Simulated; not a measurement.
# Ca3Sc, PBE: a self-consistent calculation at fixed positions

Program: an electronic-structure code (development build), plane waves with its own PAW datasets. The cell is a crystal's, with a point defect. It was generated, and needn't be a real material.

## Input

Lengths are in Å, energies in eV and positions fractional. Keys for the starting density, mixing and convergence are left out.

```yaml
crystal:
  lattice:
    - [-2.23682, 2.402629, 4.696143]
    - [2.388564, -2.184799, 4.6631]
    - [2.307466, 2.288488, 0.092393]
  atoms:
    - { symbol: Ca, position: [0.003268, 0.004558, 0.039639] }
    - { symbol: Sc, position: [0.020795, 0.462889, 0.484761] }
    - { symbol: Ca, position: [0.499363, 0.992997, 0.503697] }
    - { symbol: Ca, position: [0.485463, 0.536694, 0.967626] }
kpoints:
  mp_grid: { grid: [4, 4, 6], shift: [0.5, 0.5, 0.0] }
magnetization:
  spin_polarized: false
scf:
  occupations: { method: fermi_dirac }
  lower_state_search: "off"
hamiltonian:
  pseudopotentials: { kind: paw }
  xc: pbe
basis:
  ecutwfc: 420
```

## Result

- Free energy: -7583.6124 eV per cell, -1895.9031 eV per atom (its zero depends on the PAW datasets)
- Energy extrapolated to zero smearing: -7583.5175 eV per cell
- Valence electrons: 41
- k-points at the start of the run: 48
- Spin: not polarised

Electrons near each atom are the smooth valence density's integral over a sphere (radii in Å: Ca 1.40, Sc 1.40). The spheres may overlap, only waves up to 11 Å⁻¹ are summed, and the values aren't ionic charges.

| Atom | Electrons |
|---|---|
| Ca 1 | 8.68 |
| Sc 2 | 9.56 |
| Ca 3 | 8.68 |
| Ca 4 | 8.67 |

Long-wave Fourier components of the smooth valence density, as its integral over the cell times exp(-iG·r), in electrons:

| h k l | d, Å | Re | Im |
|---|---|---|---|
| 1 0 0 | 5.371 | 0.95 | -2.12 |
| 0 1 0 | 5.318 | -0.54 | -0.13 |
| 1 1 0 | 4.674 | -0.94 | -2.66 |
| 1 -1 0 | 3.257 | -0.56 | 4.48 |
| 0 0 1 | 3.246 | -1.00 | -0.75 |
| 2 1 0 | 2.822 | -0.64 | 0.33 |
| 0 1 1 | 2.820 | 0.10 | 0.47 |
| 1 0 1 | 2.809 | -0.58 | -2.81 |
| 1 2 0 | 2.800 | 0.64 | 2.95 |
| 1 0 -1 | 2.747 | -0.57 | 3.16 |
| 1 1 1 | 2.739 | 20.8 | 0.09 |
| 0 1 -1 | 2.724 | 0.89 | 3.67 |
| 2 0 0 | 2.685 | 20.5 | -0.73 |
| 0 2 0 | 2.659 | 19.4 | 0.45 |

This state isn't known to be the ground state.
